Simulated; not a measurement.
# As2CaCu2, a composed functional: a self-consistent calculation at fixed positions

Program: an electronic-structure code (development build), plane waves with its own PAW datasets. The cell is a known structure type with other elements put in, then strained and with its atoms displaced. It was generated, and needn't be a real material.

## Input

Lengths are in Å, energies in eV and positions fractional. Keys for the starting density, mixing and convergence are left out.

```yaml
crystal:
  lattice:
    - [4.067135, 0.064803, -0.036978]
    - [-1.977447, 3.476781, -0.003321]
    - [-0.062281, -0.042417, 7.275583]
  atoms:
    - { symbol: As, position: [0.347887, 0.674776, 0.251535] }
    - { symbol: As, position: [0.656901, 0.338522, 0.734872] }
    - { symbol: Ca, position: [0.960464, 0.988435, 0.988168] }
    - { symbol: Cu, position: [0.317707, 0.609698, 0.615516] }
    - { symbol: Cu, position: [0.648268, 0.329068, 0.366342] }
kpoints:
  mp_grid: { grid: [3, 3, 2], shift: [0, 0, 0] }
magnetization:
  spin_polarized: false
scf:
  occupations: { method: fermi_dirac }
hamiltonian:
  pseudopotentials: { kind: paw }
  xc:
    exchange: pbe
    correlation: pbe
    exx: { coeff: 0.318, omega: 0.144 }
basis:
  ecutwfc: 420
```

## Result

The hybrid ran on the mesh above. Its free energy and density were then corrected to a 5×5×3 mesh, by adding the change that a PBE run showed between the two meshes.

- Free energy: -24782.8018 eV per cell, -4956.5604 eV per atom (its zero depends on the PAW datasets)
- Valence electrons: 78
- k-points at the start of the run: 10
- Spin: not polarised

Electrons near each atom are the smooth valence density's integral over a sphere (radii in Å: As 1.40, Ca 1.40, Cu 1.40). The spheres may overlap, only waves up to 11 Å⁻¹ are summed, and the values aren't ionic charges.

| Atom | Electrons |
|---|---|
| As 1 | 14.10 |
| As 2 | 14.14 |
| Ca 3 | 8.41 |
| Cu 4 | 18.50 |
| Cu 5 | 18.49 |

Long-wave Fourier components of the smooth valence density, as its integral over the cell times exp(-iG·r), in electrons:

| h k l | d, Å | Re | Im |
|---|---|---|---|
| 0 0 1 | 7.274 | -18.3 | -0.87 |
| 0 0 2 | 3.637 | -15.8 | -0.94 |
| 1 0 0 | 3.567 | -22.2 | 0.08 |
| 0 1 0 | 3.508 | -24.0 | -2.87 |
| 1 -1 0 | 3.470 | -14.1 | 1.74 |
| 1 0 -1 | 3.230 | 16.3 | -0.38 |
| 1 0 1 | 3.176 | 17.5 | 6.13 |
| 0 1 -1 | 3.174 | 17.7 | 5.51 |
| 0 1 1 | 3.145 | 21.5 | 0.16 |
| 1 -1 -1 | 3.143 | 14.3 | -2.95 |
| 1 -1 1 | 3.121 | 11.9 | 3.10 |
| 1 0 -2 | 2.574 | 36.6 | -0.56 |
| 0 1 -2 | 2.540 | -5.75 | -3.31 |
| 1 -1 -2 | 2.522 | -10.6 | 4.59 |

This state isn't known to be the ground state.
